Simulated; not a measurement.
# I2, r2SCAN with spin-orbit coupling: a self-consistent calculation at fixed positions

Program: an electronic-structure code (development build), plane waves with its own PAW datasets. The cell is a crystal's, with a point defect. It was generated, and needn't be a real material.

## Input

Lengths are in Å, energies in eV and positions fractional. Keys for the starting density, mixing and convergence are left out.

```yaml
crystal:
  lattice:
    - [2.234609, 3.564336, 0.035712]
    - [-2.165721, 3.524564, -0.110183]
    - [0.235791, -0.069488, 7.013141]
  atoms:
    - { symbol: I, position: [0.306518, 0.28581, 0.245106] }
    - { symbol: I, position: [0.659982, 0.618403, 0.729998] }
kpoints:
  mp_grid: { grid: [5, 5, 3], shift: [0.5, 0.5, 0.0] }
magnetization:
  noncollinear: true
  spin_orbit: true
scf:
  occupations: { method: gaussian, width: 0.0145 }
hamiltonian:
  pseudopotentials: { kind: paw_fr }
  xc: r2scan
basis:
  ecutwfc: 500
```

## Result

- Free energy: -15030.7394 eV per cell, -7515.3697 eV per atom (its zero depends on the PAW datasets)
- Energy extrapolated to zero smearing: -15030.7390 eV per cell
- Valence electrons: 34
- k-points at the start of the run: 38
- Spin: spinor wavefunctions, with every site's spin moment under 0.01 μB

Electrons near each atom are the smooth valence density's integral over a sphere (radii in Å: I 1.40). The spheres may overlap, only waves up to 11 Å⁻¹ are summed, and the values aren't ionic charges.

| Atom | Electrons |
|---|---|
| I 1 | 14.85 |
| I 2 | 14.85 |

Long-wave Fourier components of the smooth valence density, as its integral over the cell times exp(-iG·r), in electrons:

| h k l | d, Å | Re | Im |
|---|---|---|---|
| 0 0 1 | 7.000 | -1.44 | -0.11 |
| 1 0 0 | 3.767 | -10.5 | -1.11 |
| 0 1 0 | 3.701 | -11.3 | -3.49 |
| 1 1 0 | 3.543 | -11.6 | -4.98 |
| 0 0 2 | 3.500 | -22.2 | -3.51 |
| 1 0 1 | 3.383 | -18.9 | -3.51 |
| 0 1 -1 | 3.367 | 19.0 | 4.31 |
| 1 0 -1 | 3.255 | 19.6 | 0.53 |
| 1 1 -1 | 3.189 | -16.1 | -5.49 |
| 0 1 1 | 3.184 | -16.5 | -6.56 |
| 1 1 1 | 3.135 | 15.9 | 8.35 |
| 0 1 -2 | 2.633 | 7.34 | 1.07 |
| 1 0 2 | 2.625 | 9.02 | 2.42 |
| 1 1 -2 | 2.517 | 10.4 | 2.64 |

A later search on this cell and these settings reached a state 20 meV per atom lower, so the state above isn't the ground state.
